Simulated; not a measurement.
# Ti4Ni12, a composed functional: a self-consistent calculation at fixed positions

Program: an electronic-structure code (development build), plane waves with its own PAW datasets. The cell is disordered. It was generated, and needn't be a real material.

## Input

Lengths are in Å, energies in eV and positions fractional. Keys for the starting density, mixing and convergence are left out.

```yaml
crystal:
  lattice:
    - [6.001924, 0.224988, -1.228731]
    - [0.383138, 6.251626, -0.517518]
    - [-0.502398, 0.756495, 5.646203]
  atoms:
    - { symbol: Ti, position: [0.244709, 0.389079, 0.357217] }
    - { symbol: Ti, position: [0.73808, 0.57284, 0.247257] }
    - { symbol: Ti, position: [0.225371, 0.606185, 0.738694] }
    - { symbol: Ti, position: [0.925751, 0.337612, 0.670553] }
    - { symbol: Ni, position: [0.381878, 0.224701, 0.855936] }
    - { symbol: Ni, position: [0.49175, 0.700038, 0.504642] }
    - { symbol: Ni, position: [0.608535, 0.116011, 0.608237] }
    - { symbol: Ni, position: [0.129728, 0.127964, 0.060147] }
    - { symbol: Ni, position: [0.691101, 0.831054, 0.89091] }
    - { symbol: Ni, position: [0.148712, 0.983633, 0.722825] }
    - { symbol: Ni, position: [0.623906, 0.460404, 0.835875] }
    - { symbol: Ni, position: [0.83872, 0.818383, 0.569997] }
    - { symbol: Ni, position: [0.08271, 0.773628, 0.289535] }
    - { symbol: Ni, position: [0.357524, 0.801, 0.100514] }
    - { symbol: Ni, position: [0.953327, 0.112713, 0.345128] }
    - { symbol: Ni, position: [0.592967, 0.046205, 0.218157] }
kpoints:
  mp_grid: { grid: [3, 3, 4], shift: [0.0, 0.5, 0.0] }
magnetization:
  spin_polarized: false
scf:
  occupations: { method: fermi_dirac }
  lower_state_search: "off"
hamiltonian:
  pseudopotentials: { kind: paw }
  xc: { exchange: { rpbe: 0.13, slater: 0.87 }, correlation: lda }
basis:
  ecutwfc: 420
```

## Result

- Free energy: -79277.1442 eV per cell, -4954.8215 eV per atom (its zero depends on the PAW datasets)
- Energy extrapolated to zero smearing: -79276.8398 eV per cell
- Valence electrons: 264
- k-points at the start of the run: 19
- Spin: not polarised

Electrons near each atom are the smooth valence density's integral over a sphere (radii in Å: Ti 1.40, Ni 1.38). The spheres may overlap, only waves up to 11 Å⁻¹ are summed, and the values aren't ionic charges.

| Atom | Electrons |
|---|---|
| Ti 1 | 10.90 |
| Ti 2 | 11.09 |
| Ti 3 | 11.34 |
| Ti 4 | 11.22 |
| Ni 5 | 18.13 |
| Ni 6 | 18.09 |
| Ni 7 | 17.93 |
| Ni 8 | 18.11 |
| Ni 9 | 17.80 |
| Ni 10 | 18.28 |
| Ni 11 | 18.02 |
| Ni 12 | 18.26 |
| Ni 13 | 17.96 |
| Ni 14 | 18.17 |
| Ni 15 | 18.17 |
| Ni 16 | 17.96 |

Long-wave Fourier components of the smooth valence density, as its integral over the cell times exp(-iG·r), in electrons:

| h k l | d, Å | Re | Im |
|---|---|---|---|
| 0 1 0 | 6.225 | 42.6 | 15.9 |
| 1 0 0 | 5.837 | -13.0 | 1.36 |
| 0 0 1 | 5.474 | -8.72 | 11.0 |
| 1 0 -1 | 4.724 | -9.09 | -1.73 |
| 1 1 0 | 4.565 | 6.64 | -7.42 |
| 0 1 1 | 4.284 | 16.5 | -23.3 |
| 1 -1 0 | 4.005 | 22.6 | 3.14 |
| 0 1 -1 | 3.957 | -8.88 | 0.98 |
| 1 1 -1 | 3.831 | -8.64 | -18.8 |
| 1 -1 -1 | 3.698 | -12.5 | -38.9 |
| 1 0 1 | 3.521 | -25.2 | -38.3 |
| 1 1 1 | 3.252 | -15.0 | -30.5 |
| 0 2 0 | 3.112 | -20.5 | -16.7 |
| 2 0 -1 | 2.949 | -27.5 | 5.46 |

This state isn't known to be the ground state.
